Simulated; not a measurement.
# Al2Nd4TlPr, r2SCAN: a self-consistent calculation at fixed positions

Program: an electronic-structure code (development build), plane waves with its own PAW datasets. The cell is a crystal's, with a point defect. It was generated, and needn't be a real material.

## Input

Lengths are in Å, energies in eV and positions fractional. Keys for the starting density, mixing and convergence are left out.

```yaml
crystal:
  lattice:
    - [-0.059492, 6.133664, 0.109148]
    - [6.158549, -0.059492, 0.112983]
    - [2.935585, 2.92701, -6.163601]
  atoms:
    - { symbol: Al, position: [0.785363, 0.257472, 0.505534] }
    - { symbol: Nd, position: [0.429213, 0.383014, 0.712444] }
    - { symbol: Nd, position: [0.567652, 0.078888, 0.300308] }
    - { symbol: Nd, position: [0.887466, 0.86763, 0.762483] }
    - { symbol: Nd, position: [0.131554, 0.566258, 0.239056] }
    - { symbol: Tl, position: [0.969748, 0.986801, 0.03783] }
    - { symbol: Al, position: [0.497879, 0.450263, 0.027087] }
    - { symbol: Pr, position: [0.919699, 0.380065, 0.739893] }
kpoints:
  mp_grid: { grid: [3, 3, 3], shift: [0.0, 0.0, 0.5] }
magnetization:
  spin_polarized: false
scf:
  occupations: { method: fermi_dirac }
  lower_state_search: standard
hamiltonian:
  pseudopotentials: { kind: paw }
  xc: r2scan
basis:
  ecutwfc: 500
```

## Result

- Free energy: -48848.1968 eV per cell, -6106.0246 eV per atom (its zero depends on the PAW datasets)
- Energy extrapolated to zero smearing: -48847.4611 eV per cell
- Valence electrons: 88
- k-points at the start of the run: 14
- Spin: not polarised

Electrons near each atom are the smooth valence density's integral over a sphere (radii in Å: Al 1.40, Nd 1.40, Tl 1.40, Pr 1.40). The spheres may overlap, only waves up to 11 Å⁻¹ are summed, and the values aren't ionic charges.

| Atom | Electrons |
|---|---|
| Al 1 | 2.84 |
| Nd 2 | 11.78 |
| Nd 3 | 11.67 |
| Nd 4 | 11.77 |
| Nd 5 | 11.81 |
| Tl 6 | 11.79 |
| Al 7 | 2.52 |
| Pr 8 | 10.93 |

Long-wave Fourier components of the smooth valence density, as its integral over the cell times exp(-iG·r), in electrons:

| h k l | d, Å | Re | Im |
|---|---|---|---|
| 0 0 1 | 6.269 | 5.61 | 7.83 |
| 0 1 0 | 5.607 | 0.15 | -8.78 |
| 1 0 0 | 5.587 | 13.6 | 7.73 |
| 0 1 1 | 5.446 | 13.2 | -2.05 |
| 1 0 1 | 5.431 | 3.06 | 6.53 |
| 1 -1 0 | 4.388 | 1.56 | 2.14 |
| 1 1 1 | 4.300 | 16.5 | 8.09 |
| 1 1 0 | 3.633 | 3.80 | 25.1 |
| 1 -1 1 | 3.596 | 15.5 | 22.1 |
| 1 -1 -1 | 3.594 | 7.02 | -19.9 |
| 0 1 -1 | 3.518 | 2.86 | 11.2 |
| 1 0 -1 | 3.512 | 18.0 | -4.68 |
| 1 1 2 | 3.464 | 13.7 | -25.0 |
| 0 1 2 | 3.399 | 11.1 | 8.27 |

This state isn't known to be the ground state.
